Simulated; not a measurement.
# S4Li2Nb2, PBE +U: a self-consistent calculation at fixed positions

Program: an electronic-structure code (development build), plane waves with its own PAW datasets. The cell is strained, with displaced atoms. It was generated, and needn't be a real material.

## Input

Lengths are in Å, energies in eV and positions fractional. Keys for the starting density, mixing and convergence are left out.

```yaml
crystal:
  lattice:
    - [1.637905, 2.895259, -0.052324]
    - [-1.710051, 2.936912, -0.027033]
    - [-0.097941, -0.177435, 12.998381]
  atoms:
    - { symbol: S, position: [0.347119, 0.345502, 0.131506] }
    - { symbol: S, position: [0.669918, 0.690851, 0.636123] }
    - { symbol: S, position: [0.377004, 0.350165, 0.363647] }
    - { symbol: S, position: [0.69562, 0.660083, 0.881293] }
    - { symbol: Li, position: [0.982474, 0.041015, 0.988946] }
    - { symbol: Li, position: [0.012473, 0.965058, 0.495938] }
    - { symbol: Nb, position: [0.038855, 0.957296, 0.245945] }
    - { symbol: Nb, position: [0.002424, 0.000129, 0.742566] }
kpoints:
  mp_grid: { grid: [6, 6, 2], shift: [0.5, 0.0, 0.0] }
magnetization:
  spin_polarized: true
scf:
  occupations: { method: fermi_dirac }
hamiltonian:
  pseudopotentials: { kind: paw }
  xc: pbe
  hubbard:
    projectors: all-electron-ortho-atomic
    sites: [{ species: Nb, l: d, u_eff: 1.15 }]
    double_counting: amf
basis:
  ecutwfc: 420
```

## Result

- Free energy: -13131.9223 eV per cell, -1641.4903 eV per atom (its zero depends on the PAW datasets)
- Energy extrapolated to zero smearing: -13131.9172 eV per cell
- Valence electrons: 56
- k-points at the start of the run: 36
- Spin: collinear, with every site's spin moment under 0.01 μB

Electrons near each atom are the smooth valence density's integral over a sphere (radii in Å: S 1.32, Li 1.40, Nb 1.40). The spheres may overlap, only waves up to 11 Å⁻¹ are summed, and the values aren't ionic charges.

| Atom | Electrons |
|---|---|
| S 1 | 5.61 |
| S 2 | 5.71 |
| S 3 | 5.59 |
| S 4 | 5.43 |
| Li 5 | 2.98 |
| Li 6 | 2.75 |
| Nb 7 | 11.62 |
| Nb 8 | 11.51 |

Long-wave Fourier components of the smooth valence density, as the integral over the cell of the density times exp(-iG·r), in electrons:

| h k l | d, Å | Re | Im |
|---|---|---|---|
| 0 0 1 | 12.994 | 0.33 | -0.23 |
| 0 0 2 | 6.497 | -18.4 | -1.09 |
| 0 0 3 | 4.331 | 1.68 | 1.08 |
| 0 0 4 | 3.248 | 6.57 | 3.85 |
| 0 1 0 | 2.934 | 11.3 | 2.03 |
| 1 1 0 | 2.915 | 12.3 | 1.00 |
| 1 0 0 | 2.872 | 11.1 | -0.87 |
| 0 1 -1 | 2.862 | 3.76 | -1.76 |
| 0 1 1 | 2.862 | -4.82 | -0.03 |
| 1 1 -1 | 2.861 | -7.04 | 0.54 |
| 1 1 1 | 2.827 | 5.74 | -1.95 |
| 1 0 -1 | 2.820 | 7.39 | -0.79 |
| 1 0 1 | 2.788 | -6.78 | 1.43 |
| 1 1 -2 | 2.687 | -8.14 | -0.42 |

This state isn't known to be the ground state.
